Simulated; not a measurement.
# Tl3AsS3, PBE: a self-consistent calculation at fixed positions

Program: an electronic-structure code (development build), plane waves with its own PAW datasets. The cell matches entry 9011432 of the Crystallography Open Database, at 1.028 times its volume per atom.

## Input

Lengths are in Å, energies in eV and positions fractional. Keys for the starting density, mixing and convergence are left out.

```yaml
crystal:
  lattice:
    - [6.052492, 0.0, 0.0]
    - [-1.655087, 5.821795, 0.0]
    - [-1.655087, -2.191198, 5.393699]
  atoms:
    - { symbol: Tl, position: [0.9957, 0.9957, 0.6088] }
    - { symbol: Tl, position: [0.6088, 0.9957, 0.9957] }
    - { symbol: Tl, position: [0.9957, 0.6088, 0.9957] }
    - { symbol: As, position: [0.4458, 0.4458, 0.4458] }
    - { symbol: S, position: [0.431, 0.431, 0.067] }
    - { symbol: S, position: [0.067, 0.431, 0.431] }
    - { symbol: S, position: [0.431, 0.067, 0.431] }
kpoints:
  mp_grid: { grid: [4, 4, 4], shift: [0.5, 0.5, 0.5] }
magnetization:
  spin_polarized: false
scf:
  occupations: { method: fermi_dirac }
  lower_state_search: "off"
hamiltonian:
  pseudopotentials: { kind: paw }
  xc: pbe
total_charge: 1
basis:
  ecutwfc: 420
```

## Result

- Free energy: -41903.3194 eV per cell, -5986.1885 eV per atom (its zero depends on the PAW datasets)
- Energy extrapolated to zero smearing: -41903.2371 eV per cell
- Valence electrons: 71
- k-points at the start of the run: 10
- Spin: not polarised

Electrons near each atom are the smooth valence density's integral over a sphere (radii in Å: Tl 1.40, As 1.40, S 1.32). The spheres may overlap, only waves up to 11 Å⁻¹ are summed, and the values aren't ionic charges.

| Atom | Electrons |
|---|---|
| Tl 1 | 11.10 |
| Tl 2 | 11.10 |
| Tl 3 | 11.10 |
| As 4 | 14.13 |
| S 5 | 5.18 |
| S 6 | 5.18 |
| S 7 | 5.18 |

Long-wave Fourier components of the smooth valence density, as its integral over the cell times exp(-iG·r), in electrons:

| h k l | d, Å | Re | Im |
|---|---|---|---|
| 0 0 1 | 5.394 | -3.69 | -3.02 |
| 0 1 0 | 5.394 | -3.69 | -3.02 |
| 1 0 0 | 5.394 | -3.69 | -3.02 |
| 0 1 -1 | 4.830 | 5.99 | 0.00 |
| 1 0 -1 | 4.830 | 5.99 | 0.00 |
| 1 -1 0 | 4.830 | 5.99 | 0.00 |
| 1 -1 1 | 3.598 | -21.9 | 1.63 |
| 1 1 -1 | 3.598 | -21.9 | 1.63 |
| 1 -1 -1 | 3.598 | -21.9 | -1.63 |
| 0 1 1 | 3.251 | -0.39 | 18.2 |
| 1 0 1 | 3.251 | -0.39 | 18.2 |
| 1 1 0 | 3.251 | -0.39 | 18.2 |
| 0 1 -2 | 2.885 | -8.48 | 10.3 |
| 0 2 -1 | 2.885 | -8.48 | -10.3 |

This state isn't known to be the ground state.
